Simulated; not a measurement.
# Al2F6, r2SCAN: a self-consistent calculation at fixed positions

Program: an electronic-structure code (development build), plane waves with its own PAW datasets. The cell is strained, with displaced atoms. It was generated, and needn't be a real material.

## Input

Lengths are in Å, energies in eV and positions fractional. Keys for the starting density, mixing and convergence are left out.

```yaml
crystal:
  lattice:
    - [2.340344, -4.1593, -0.02308]
    - [0.052106, 2.739933, -3.998046]
    - [2.59344, 4.179248, -0.028014]
  atoms:
    - { symbol: Al, position: [0.231865, 0.73058, 0.741117] }
    - { symbol: Al, position: [0.739165, 0.230153, 0.237452] }
    - { symbol: F, position: [0.442529, 0.99279, 0.038121] }
    - { symbol: F, position: [0.967906, 0.375466, 0.006848] }
    - { symbol: F, position: [0.553289, 0.604836, 0.979003] }
    - { symbol: F, position: [0.085394, 0.520438, 0.488739] }
    - { symbol: F, position: [0.51813, 0.045926, 0.504108] }
    - { symbol: F, position: [0.926248, 0.899634, 0.526417] }
kpoints:
  mp_grid: { grid: [5, 5, 5], shift: [0.0, 0.5, 0.0] }
magnetization:
  spin_polarized: false
scf:
  occupations: { method: gaussian, width: 0.0125 }
  lower_state_search: "off"
hamiltonian:
  pseudopotentials: { kind: paw }
  xc: r2scan
basis:
  ecutwfc: 500
```

## Result

- Free energy: -5951.0203 eV per cell, -743.8775 eV per atom (its zero depends on the PAW datasets)
- Energy extrapolated to zero smearing: -5951.0203 eV per cell
- Valence electrons: 48
- k-points at the start of the run: 63
- Spin: not polarised

Electrons near each atom are the smooth valence density's integral over a sphere (radii in Å: Al 1.40, F 0.96). The spheres may overlap, only waves up to 11 Å⁻¹ are summed, and the values aren't ionic charges.

| Atom | Electrons |
|---|---|
| Al 1 | 6.03 |
| Al 2 | 6.11 |
| F 3 | 6.92 |
| F 4 | 6.90 |
| F 5 | 6.90 |
| F 6 | 6.88 |
| F 7 | 6.90 |
| F 8 | 6.91 |

Long-wave Fourier components of the smooth valence density, as the integral over the cell of the density times exp(-iG·r), in electrons:

| h k l | d, Å | Re | Im |
|---|---|---|---|
| 0 0 1 | 4.059 | -0.12 | -0.18 |
| 0 1 0 | 3.997 | 1.73 | 2.39 |
| 1 0 0 | 3.957 | -0.88 | 1.38 |
| 1 -1 -1 | 3.926 | 0.85 | -0.51 |
| 0 1 1 | 3.495 | -9.90 | -3.64 |
| 1 0 -1 | 3.438 | -9.34 | 0.11 |
| 1 -1 0 | 3.418 | -11.5 | 3.65 |
| 1 0 1 | 2.466 | -8.86 | 1.35 |
| 0 1 -1 | 2.464 | -5.17 | -1.91 |
| 1 -1 -2 | 2.458 | -6.79 | 1.23 |
| 1 1 0 | 2.444 | -10.4 | -0.69 |
| 1 -2 -1 | 2.422 | -10.2 | -4.06 |
| 2 -1 -1 | 2.386 | -12.7 | -0.60 |
| 0 1 2 | 2.120 | 0.48 | -3.17 |

This state isn't known to be the ground state.
